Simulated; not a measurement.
# Ta4O12Ag4, r2SCAN: a self-consistent calculation at fixed positions

Program: an electronic-structure code (development build), plane waves with its own PAW datasets. The cell is a slab in vacuum. It was generated, and needn't be a real material.

## Input

Lengths are in Å, energies in eV and positions fractional. Keys for the starting density, mixing and convergence are left out.

```yaml
crystal:
  lattice:
    - [5.646279, 0.0, 0.0]
    - [0.017499, -5.723842, 0.0]
    - [0.0, 0.0, 21.99041422]
  atoms:
    - { symbol: Ta, position: [0.853708, 0.867354, 0.36649662] }
    - { symbol: Ta, position: [0.353717, 0.368808, 0.54703885] }
    - { symbol: Ta, position: [0.353019, 0.375874, 0.36365975] }
    - { symbol: Ta, position: [0.864772, 0.883506, 0.5481378] }
    - { symbol: O, position: [0.432333, 0.362319, 0.45820624] }
    - { symbol: O, position: [0.927633, 0.87395, 0.64422395] }
    - { symbol: O, position: [0.086985, 0.582806, 0.37559325] }
    - { symbol: O, position: [0.574943, 0.110464, 0.55516978] }
    - { symbol: O, position: [0.588112, 0.65207, 0.35423078] }
    - { symbol: O, position: [0.104015, 0.172317, 0.53861411] }
    - { symbol: O, position: [0.642788, 0.138257, 0.36092401] }
    - { symbol: O, position: [0.140873, 0.654079, 0.54261014] }
    - { symbol: O, position: [0.793847, 0.861659, 0.45824477] }
    - { symbol: O, position: [0.297968, 0.369429, 0.64100657] }
    - { symbol: O, position: [0.137159, 0.086564, 0.3785682] }
    - { symbol: O, position: [0.648323, 0.588491, 0.55896433] }
    - { symbol: Ag, position: [0.863927, 0.380314, 0.4567276] }
    - { symbol: Ag, position: [0.366651, 0.873501, 0.64576922] }
    - { symbol: Ag, position: [0.367766, 0.872391, 0.4594537] }
    - { symbol: Ag, position: [0.860245, 0.387268, 0.64115508] }
kpoints:
  mp_grid: { grid: [3, 3, 1], shift: [0.0, 0.0, 0.0] }
magnetization:
  spin_polarized: false
scf:
  occupations: { method: fermi_dirac }
hamiltonian:
  pseudopotentials: { kind: paw }
  xc: r2scan
basis:
  ecutwfc: 500
efield:
  axis: 3
  dipole_correction: true
```

## Result

- Free energy: -77018.8290 eV per cell, -3850.9415 eV per atom (its zero depends on the PAW datasets)
- Energy extrapolated to zero smearing: -77018.7293 eV per cell
- Valence electrons: 200
- k-points at the start of the run: 5
- Spin: not polarised

Electrons near each atom are the smooth valence density's integral over a sphere (radii in Å: Ta 1.40, O 0.95, Ag 1.40). The spheres may overlap, only waves up to 11 Å⁻¹ are summed, and the values aren't ionic charges.

| Atom | Electrons |
|---|---|
| Ta 1 | 11.38 |
| Ta 2 | 11.90 |
| Ta 3 | 11.18 |
| Ta 4 | 11.17 |
| O 5 | 5.69 |
| O 6 | 5.48 |
| O 7 | 5.75 |
| O 8 | 5.76 |
| O 9 | 5.72 |
| O 10 | 5.83 |
| O 11 | 5.71 |
| O 12 | 5.74 |
| O 13 | 5.72 |
| O 14 | 5.50 |
| O 15 | 5.69 |
| O 16 | 5.69 |
| Ag 17 | 17.82 |
| Ag 18 | 17.68 |
| Ag 19 | 17.82 |
| Ag 20 | 17.71 |

Long-wave Fourier components of the smooth valence density, as its integral over the cell times exp(-iG·r), in electrons:

| h k l | d, Å | Re | Im |
|---|---|---|---|
| 0 0 1 | 21.990 | -159 | 4.01 |
| 0 0 2 | 10.995 | 65.0 | -2.71 |
| 0 0 3 | 7.330 | 18.3 | -3.82 |
| 0 1 0 | 5.724 | -1.94 | 0.43 |
| 1 0 0 | 5.646 | -0.69 | -0.14 |
| 0 1 1 | 5.539 | 1.26 | 0.42 |
| 0 1 -1 | 5.539 | 1.81 | 0.53 |
| 0 0 4 | 5.498 | -44.0 | 9.83 |
| 1 0 1 | 5.469 | 3.87 | 2.94 |
| 1 0 -1 | 5.469 | -2.99 | -3.02 |
| 0 1 2 | 5.077 | -0.71 | -1.26 |
| 0 1 -2 | 5.077 | -0.24 | -3.01 |
| 1 0 2 | 5.023 | -4.02 | -2.57 |
| 1 0 -2 | 5.023 | 3.27 | 3.28 |

This state isn't known to be the ground state.
